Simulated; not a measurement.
# Ba2Cd2Sb2F2, r2SCAN: a self-consistent calculation at fixed positions

Program: an electronic-structure code (development build), plane waves with its own PAW datasets. The cell matches entry 7026685 of the Crystallography Open Database, at 0.981 times its volume per atom.

## Input

Lengths are in Å, energies in eV and positions fractional. Keys for the starting density, mixing and convergence are left out.

```yaml
crystal:
  lattice:
    - [4.550498, 0.0, 0.0]
    - [0.0, 4.550498, 0.0]
    - [0.0, 0.0, 9.678951]
  atoms:
    - { symbol: Ba, position: [0.25, 0.25, 0.35865] }
    - { symbol: Ba, position: [0.75, 0.75, 0.64135] }
    - { symbol: Cd, position: [0.25, 0.75, 0.0] }
    - { symbol: Cd, position: [0.75, 0.25, 0.0] }
    - { symbol: Sb, position: [0.25, 0.25, 0.81486] }
    - { symbol: Sb, position: [0.75, 0.75, 0.18514] }
    - { symbol: F, position: [0.25, 0.75, 0.5] }
    - { symbol: F, position: [0.75, 0.25, 0.5] }
kpoints:
  mp_grid: { grid: [4, 4, 2], shift: [0.5, 0.5, 0.0] }
magnetization:
  spin_polarized: false
scf:
  occupations: { method: fermi_dirac, width: 0.0223 }
  lower_state_search: "off"
hamiltonian:
  pseudopotentials: { kind: paw }
  xc: r2scan
basis:
  ecutwfc: 500
```

## Result

- Free energy: -43093.5086 eV per cell, -5386.6886 eV per atom (its zero depends on the PAW datasets)
- Energy extrapolated to zero smearing: -43093.5086 eV per cell
- Valence electrons: 104
- k-points at the start of the run: 6
- Spin: not polarised

Electrons near each atom are the smooth valence density's integral over a sphere (radii in Å: Ba 1.40, Cd 1.40, Sb 1.40, F 0.96). The spheres may overlap, only waves up to 11 Å⁻¹ are summed, and the values aren't ionic charges.

| Atom | Electrons |
|---|---|
| Ba 1 | 7.35 |
| Ba 2 | 7.35 |
| Cd 3 | 18.76 |
| Cd 4 | 18.76 |
| Sb 5 | 13.24 |
| Sb 6 | 13.24 |
| F 7 | 6.73 |
| F 8 | 6.73 |

Long-wave Fourier components of the smooth valence density, as its integral over the cell times exp(-iG·r), in electrons:

| h k l | d, Å | Re | Im |
|---|---|---|---|
| 0 0 1 | 9.679 | 24.6 | 0.00 |
| 0 0 2 | 4.840 | 27.5 | 0.00 |
| 0 1 1 | 4.118 | 12.2 | 0.00 |
| 0 1 -1 | 4.118 | -12.2 | 0.00 |
| 1 0 1 | 4.118 | 12.2 | 0.00 |
| 1 0 -1 | 4.118 | -12.2 | 0.00 |
| 0 1 2 | 3.315 | 22.0 | 0.00 |
| 0 1 -2 | 3.315 | -22.0 | 0.00 |
| 1 0 2 | 3.315 | 22.0 | 0.00 |
| 1 0 -2 | 3.315 | -22.0 | 0.00 |
| 0 0 3 | 3.226 | 5.81 | 0.00 |
| 1 1 0 | 3.218 | 13.1 | 0.00 |
| 1 -1 0 | 3.218 | -13.1 | 0.00 |
| 1 1 1 | 3.053 | 13.4 | 0.00 |

This state isn't known to be the ground state.
